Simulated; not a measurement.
# Co4P4, HSE06: a self-consistent calculation at fixed positions

Program: an electronic-structure code (development build), plane waves with its own PAW datasets. The cell is a known structure type with other elements put in, at an estimated volume. It was generated, and needn't be a real material.

## Input

Lengths are in Å, energies in eV and positions fractional. Keys for the starting density, mixing and convergence are left out.

```yaml
crystal:
  lattice:
    - [5.635699, 0.0, 0.0]
    - [0.0, 5.081635, 0.0]
    - [0.0, 0.0, 3.320539]
  atoms:
    - { symbol: Co, position: [0.25, 0.0, 0.25] }
    - { symbol: Co, position: [0.75, 0.0, 0.75] }
    - { symbol: Co, position: [0.75, 0.5, 0.75] }
    - { symbol: Co, position: [0.25, 0.5, 0.25] }
    - { symbol: P, position: [0.6, 0.25, 0.25] }
    - { symbol: P, position: [0.4, 0.75, 0.75] }
    - { symbol: P, position: [0.1, 0.25, 0.75] }
    - { symbol: P, position: [0.9, 0.75, 0.25] }
kpoints:
  mp_grid: { grid: [2, 3, 4], shift: [0, 0, 0] }
magnetization:
  spin_polarized: false
scf:
  occupations: { method: fermi_dirac }
hamiltonian:
  pseudopotentials: { kind: paw }
  xc: hse06
basis:
  ecutwfc: 420
```

## Result

The hybrid ran on the mesh above. Its free energy and density were then corrected to a 3×4×5 mesh, by adding the change that a PBE run showed between the two meshes.

- Free energy: -23522.8651 eV per cell, -2940.3581 eV per atom (its zero depends on the PAW datasets)
- Valence electrons: 88
- k-points at the start of the run: 12
- Spin: not polarised

Electrons near each atom are the smooth valence density's integral over a sphere (radii in Å: Co 1.39, P 1.39). The spheres may overlap, only waves up to 11 Å⁻¹ are summed, and the values aren't ionic charges.

| Atom | Electrons |
|---|---|
| Co 1 | 17.57 |
| Co 2 | 17.57 |
| Co 3 | 17.57 |
| Co 4 | 17.57 |
| P 5 | 4.97 |
| P 6 | 4.97 |
| P 7 | 4.97 |
| P 8 | 4.97 |

Long-wave Fourier components of the smooth valence density, as its integral over the cell times exp(-iG·r), in electrons:

| h k l | d, Å | Re | Im |
|---|---|---|---|
| 1 0 1 | 2.861 | -45.8 | 0.00 |
| 1 0 -1 | 2.861 | 45.8 | 0.00 |
| 2 0 0 | 2.818 | -47.2 | 0.00 |
| 0 2 0 | 2.541 | 41.7 | 0.00 |
| 1 1 1 | 2.493 | 3.30 | 0.00 |
| 1 1 -1 | 2.493 | -3.30 | 0.00 |
| 1 -1 1 | 2.493 | -3.30 | 0.00 |
| 1 -1 -1 | 2.493 | 3.30 | 0.00 |
| 2 1 0 | 2.464 | -3.80 | 0.00 |
| 2 -1 0 | 2.464 | 3.80 | 0.00 |
| 1 2 1 | 1.900 | -36.9 | 0.00 |
| 1 2 -1 | 1.900 | 36.9 | 0.00 |
| 1 -2 1 | 1.900 | -36.9 | 0.00 |
| 1 -2 -1 | 1.900 | 36.9 | 0.00 |

This state isn't known to be the ground state.
